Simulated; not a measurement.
# HoNi3, a composed functional: a self-consistent calculation at fixed positions

Program: an electronic-structure code (development build), plane waves with its own PAW datasets. The cell is a known structure type with other elements put in, at an estimated volume. It was generated, and needn't be a real material.

## Input

Lengths are in Å, energies in eV and positions fractional. Keys for the starting density, mixing and convergence are left out.

```yaml
crystal:
  lattice:
    - [3.866925, 0.0, 0.0]
    - [0.0, 3.866925, 0.0]
    - [0.0, 0.0, 3.866925]
  atoms:
    - { symbol: Ho, position: [0.0, 0.0, 0.0] }
    - { symbol: Ni, position: [0.0, 0.5, 0.5] }
    - { symbol: Ni, position: [0.5, 0.0, 0.5] }
    - { symbol: Ni, position: [0.5, 0.5, 0.0] }
kpoints:
  mp_grid: { grid: [5, 5, 5], shift: [0.5, 0.5, 0.5] }
magnetization:
  spin_polarized: false
scf:
  occupations: { method: methfessel_paxton, width: 0.0106 }
  lower_state_search: "off"
hamiltonian:
  pseudopotentials: { kind: paw }
  xc: { exchange: { rpw86: 0.85, pbe: 0.15 }, correlation: pbe }
basis:
  ecutwfc: 420
```

## Result

- Free energy: -28962.2438 eV per cell, -7240.5609 eV per atom (its zero depends on the PAW datasets)
- Energy extrapolated to zero smearing: -28962.2436 eV per cell
- Valence electrons: 75
- k-points at the start of the run: 10
- Spin: not polarised

Electrons near each atom are the smooth valence density's integral over a sphere (radii in Å: Ho 1.40, Ni 1.38). The spheres may overlap, only waves up to 11 Å⁻¹ are summed, and the values aren't ionic charges.

| Atom | Electrons |
|---|---|
| Ho 1 | 19.31 |
| Ni 2 | 17.63 |
| Ni 3 | 17.63 |
| Ni 4 | 17.63 |

Long-wave Fourier components of the smooth valence density, as its integral over the cell times exp(-iG·r), in electrons:

| h k l | d, Å | Re | Im |
|---|---|---|---|
| 0 0 1 | 3.867 | 0.66 | 0.00 |
| 0 1 0 | 3.867 | 0.66 | 0.00 |
| 1 0 0 | 3.867 | 0.66 | 0.00 |
| 0 1 1 | 2.734 | -0.32 | 0.00 |
| 0 1 -1 | 2.734 | -0.32 | 0.00 |
| 1 0 1 | 2.734 | -0.32 | 0.00 |
| 1 0 -1 | 2.734 | -0.32 | 0.00 |
| 1 1 0 | 2.734 | -0.32 | 0.00 |
| 1 -1 0 | 2.734 | -0.32 | 0.00 |
| 1 1 1 | 2.233 | 44.7 | 0.00 |
| 1 1 -1 | 2.233 | 44.7 | 0.00 |
| 1 -1 1 | 2.233 | 44.7 | 0.00 |
| 1 -1 -1 | 2.233 | 44.7 | 0.00 |
| 0 0 2 | 1.933 | 39.5 | 0.00 |

A later search on this cell and these settings reached a state 6.7 meV per atom lower, so the state above isn't the ground state.
